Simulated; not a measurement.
# Sr2Mo2O8, r2SCAN: a self-consistent calculation at fixed positions

Program: an electronic-structure code (development build), plane waves with its own PAW datasets. The cell matches entry 2300460 of the Crystallography Open Database, at 0.972 times its volume per atom.

## Input

Lengths are in Å, energies in eV and positions fractional. Keys for the starting density, mixing and convergence are left out.

```yaml
crystal:
  lattice:
    - [-2.67556045, 2.67556045, 5.96314848]
    - [2.67556045, -2.67556045, 5.96314848]
    - [2.67556045, 2.67556045, -5.96314848]
  atoms:
    - { symbol: Sr, position: [0.875, 0.625, 0.25] }
    - { symbol: Sr, position: [0.125, 0.375, 0.75] }
    - { symbol: Mo, position: [0.375, 0.125, 0.25] }
    - { symbol: Mo, position: [0.625, 0.875, 0.75] }
    - { symbol: O, position: [0.15989, 0.2781, 0.34539] }
    - { symbol: O, position: [0.7781, 0.93271, 0.11821] }
    - { symbol: O, position: [0.43271, 0.8145, 0.15461] }
    - { symbol: O, position: [0.3145, 0.65989, 0.38179] }
    - { symbol: O, position: [0.84011, 0.7219, 0.65461] }
    - { symbol: O, position: [0.2219, 0.06729, 0.88179] }
    - { symbol: O, position: [0.56729, 0.1855, 0.84539] }
    - { symbol: O, position: [0.6855, 0.34011, 0.61821] }
kpoints:
  mp_grid: { grid: [4, 4, 5], shift: [0.0, 0.0, 0.0] }
magnetization:
  spin_polarized: false
scf:
  occupations: { method: cold, width: 0.1052 }
  lower_state_search: "off"
hamiltonian:
  pseudopotentials: { kind: paw }
  xc: r2scan
basis:
  ecutwfc: 500
```

## Result

- Free energy: -21605.9312 eV per cell, -1800.4943 eV per atom (its zero depends on the PAW datasets)
- Energy extrapolated to zero smearing: -21605.9312 eV per cell
- Valence electrons: 96
- k-points at the start of the run: 42
- Spin: not polarised

Electrons near each atom are the smooth valence density's integral over a sphere (radii in Å: Sr 1.40, Mo 1.40, O 0.95). The spheres may overlap, only waves up to 11 Å⁻¹ are summed, and the values aren't ionic charges.

| Atom | Electrons |
|---|---|
| Sr 1 | 8.02 |
| Sr 2 | 8.02 |
| Mo 3 | 15.05 |
| Mo 4 | 15.05 |
| O 5 | 5.85 |
| O 6 | 5.85 |
| O 7 | 5.85 |
| O 8 | 5.85 |
| O 9 | 5.85 |
| O 10 | 5.85 |
| O 11 | 5.85 |
| O 12 | 5.85 |

Long-wave Fourier components of the smooth valence density, as its integral over the cell times exp(-iG·r), in electrons:

| h k l | d, Å | Re | Im |
|---|---|---|---|
| 1 0 -1 | 4.882 | 11.5 | 0.00 |
| 0 1 0 | 4.882 | 11.5 | 0.00 |
| 0 1 -1 | 4.882 | 11.5 | 0.00 |
| 1 0 0 | 4.882 | -11.5 | 0.00 |
| 2 0 -1 | 3.195 | -27.4 | 0.00 |
| 0 2 -1 | 3.195 | 27.4 | 0.00 |
| 1 1 -2 | 3.195 | 27.4 | 0.00 |
| 1 1 0 | 3.195 | -27.4 | 0.00 |
| 2 1 -2 | 3.191 | -12.2 | 0.00 |
| 1 2 -2 | 3.191 | 12.2 | 0.00 |
| 1 2 -1 | 3.191 | -12.2 | 0.00 |
| 2 1 -1 | 3.191 | -12.2 | 0.00 |
| 2 2 -2 | 2.982 | -9.92 | 0.00 |
| 1 -1 1 | 2.676 | -2.74 | 0.00 |

This state isn't known to be the ground state.
